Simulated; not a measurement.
# P10Ce2, a composed functional: a self-consistent calculation at fixed positions

Program: an electronic-structure code (development build), plane waves with its own PAW datasets. The cell is disordered. It was generated, and needn't be a real material.

## Input

Lengths are in Å, energies in eV and positions fractional. Keys for the starting density, mixing and convergence are left out.

```yaml
crystal:
  lattice:
    - [7.402114, -1.378303, -1.011683]
    - [0.311693, 6.541082, 0.216416]
    - [-0.123367, -0.479953, 5.651901]
  atoms:
    - { symbol: P, position: [0.003401, 0.006245, 0.287849] }
    - { symbol: P, position: [0.022952, 0.765125, 0.624516] }
    - { symbol: P, position: [0.19286, 0.031564, 0.952283] }
    - { symbol: P, position: [0.786364, 0.837118, 0.87053] }
    - { symbol: Ce, position: [0.360506, 0.543493, 0.988339] }
    - { symbol: Ce, position: [0.601268, 0.105852, 0.221196] }
    - { symbol: P, position: [0.9725, 0.236397, 0.686336] }
    - { symbol: P, position: [0.482503, 0.903851, 0.678677] }
    - { symbol: P, position: [0.286693, 0.169524, 0.568576] }
    - { symbol: P, position: [0.922629, 0.601505, 0.160433] }
    - { symbol: P, position: [0.171356, 0.490531, 0.445918] }
    - { symbol: P, position: [0.687558, 0.671158, 0.429062] }
kpoints:
  mp_grid: { grid: [3, 3, 3], shift: [0.5, 0.0, 0.0] }
magnetization:
  spin_polarized: false
scf:
  occupations: { method: fermi_dirac, width: 0.058 }
  lower_state_search: "off"
hamiltonian:
  pseudopotentials: { kind: paw }
  xc:
    exchange: { pbe: { weight: 1.0, kappa: 0.769, mu: 0.1532 } }
    correlation: { pbe: { weight: 1.0, beta: 0.0828 } }
basis:
  ecutwfc: 420
```

## Result

- Free energy: -20413.0591 eV per cell, -1701.0883 eV per atom (its zero depends on the PAW datasets)
- Energy extrapolated to zero smearing: -20412.9381 eV per cell
- Valence electrons: 74
- k-points at the start of the run: 14
- Spin: not polarised

Electrons near each atom are the smooth valence density's integral over a sphere (radii in Å: P 1.39, Ce 1.40). The spheres may overlap, only waves up to 11 Å⁻¹ are summed, and the values aren't ionic charges.

| Atom | Electrons |
|---|---|
| P 1 | 4.30 |
| P 2 | 4.33 |
| P 3 | 4.29 |
| P 4 | 4.32 |
| Ce 5 | 9.20 |
| Ce 6 | 9.20 |
| P 7 | 4.08 |
| P 8 | 4.29 |
| P 9 | 4.39 |
| P 10 | 4.24 |
| P 11 | 4.35 |
| P 12 | 4.21 |

Long-wave Fourier components of the smooth valence density, as its integral over the cell times exp(-iG·r), in electrons:

| h k l | d, Å | Re | Im |
|---|---|---|---|
| 1 0 0 | 7.441 | -0.46 | -3.94 |
| 0 1 0 | 6.471 | 5.19 | 3.69 |
| 0 0 1 | 5.604 | 1.54 | -2.78 |
| 1 -1 0 | 5.286 | 3.35 | 4.65 |
| 1 0 -1 | 4.832 | -12.2 | -4.96 |
| 1 1 0 | 4.560 | -5.29 | 8.10 |
| 0 1 -1 | 4.399 | 1.02 | 1.88 |
| 1 0 1 | 4.189 | 1.14 | 0.96 |
| 0 1 1 | 4.090 | -5.61 | 1.58 |
| 1 -1 -1 | 3.934 | 4.16 | -1.86 |
| 1 1 -1 | 3.812 | -0.51 | 4.05 |
| 1 -1 1 | 3.762 | -1.38 | 7.27 |
| 2 0 0 | 3.720 | 2.15 | -0.36 |
| 2 -1 0 | 3.454 | 7.66 | -8.20 |

This state isn't known to be the ground state.
